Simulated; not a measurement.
# Ba2Zn2S2O2, r2SCAN: a self-consistent calculation at fixed positions

Program: an electronic-structure code (development build), plane waves with its own PAW datasets. The cell is strained, with displaced atoms. It was generated, and needn't be a real material.

## Input

Lengths are in Å, energies in eV and positions fractional. Keys for the starting density, mixing and convergence are left out.

```yaml
crystal:
  lattice:
    - [4.153417, -0.056901, -0.011556]
    - [2.169014, -6.734031, -0.008773]
    - [0.017844, -0.002851, -6.203318]
  atoms:
    - { symbol: Ba, position: [0.36831, 0.214414, 0.751788] }
    - { symbol: Ba, position: [0.593668, 0.802813, 0.223531] }
    - { symbol: Zn, position: [0.06898, 0.805306, 0.767659] }
    - { symbol: Zn, position: [0.925995, 0.203997, 0.242905] }
    - { symbol: S, position: [0.700523, 0.610172, 0.742202] }
    - { symbol: S, position: [0.315354, 0.39605, 0.23306] }
    - { symbol: O, position: [0.988322, 0.005037, 0.96836] }
    - { symbol: O, position: [0.99148, 0.991681, 0.494943] }
kpoints:
  mp_grid: { grid: [5, 3, 3], shift: [0.0, 0.5, 0.5] }
magnetization:
  spin_polarized: false
scf:
  occupations: { method: fermi_dirac }
  lower_state_search: "off"
hamiltonian:
  pseudopotentials: { kind: paw }
  xc: r2scan
basis:
  ecutwfc: 500
```

## Result

- Free energy: -21539.3210 eV per cell, -2692.4151 eV per atom (its zero depends on the PAW datasets)
- Energy extrapolated to zero smearing: -21539.3210 eV per cell
- Valence electrons: 68
- k-points at the start of the run: 23
- Spin: not polarised

Electrons near each atom are the smooth valence density's integral over a sphere (radii in Å: Ba 1.40, Zn 1.40, S 1.32, O 0.95). The spheres may overlap, only waves up to 11 Å⁻¹ are summed, and the values aren't ionic charges.

| Atom | Electrons |
|---|---|
| Ba 1 | 7.32 |
| Ba 2 | 7.30 |
| Zn 3 | 11.63 |
| Zn 4 | 11.19 |
| S 5 | 5.34 |
| S 6 | 5.33 |
| O 7 | 5.68 |
| O 8 | 5.60 |

Long-wave Fourier components of the smooth valence density, as the integral over the cell of the density times exp(-iG·r), in electrons:

| h k l | d, Å | Re | Im |
|---|---|---|---|
| 0 1 0 | 6.704 | 14.5 | -0.13 |
| 0 0 1 | 6.203 | 3.11 | 1.07 |
| 0 1 1 | 4.555 | -12.5 | 1.50 |
| 0 1 -1 | 4.551 | 13.5 | -0.33 |
| 1 1 0 | 3.998 | 12.7 | 0.21 |
| 1 0 0 | 3.936 | 17.2 | 0.16 |
| 1 1 1 | 3.369 | -10.9 | 0.33 |
| 0 2 0 | 3.352 | -10.0 | 1.72 |
| 1 1 -1 | 3.352 | 11.4 | 0.01 |
| 1 0 1 | 3.331 | 7.35 | 1.50 |
| 1 0 -1 | 3.316 | -6.42 | -2.00 |
| 0 0 2 | 3.102 | -20.3 | 1.31 |
| 1 2 0 | 3.084 | 8.27 | 0.73 |
| 1 -1 0 | 3.001 | 14.4 | 0.73 |

This state isn't known to be the ground state.
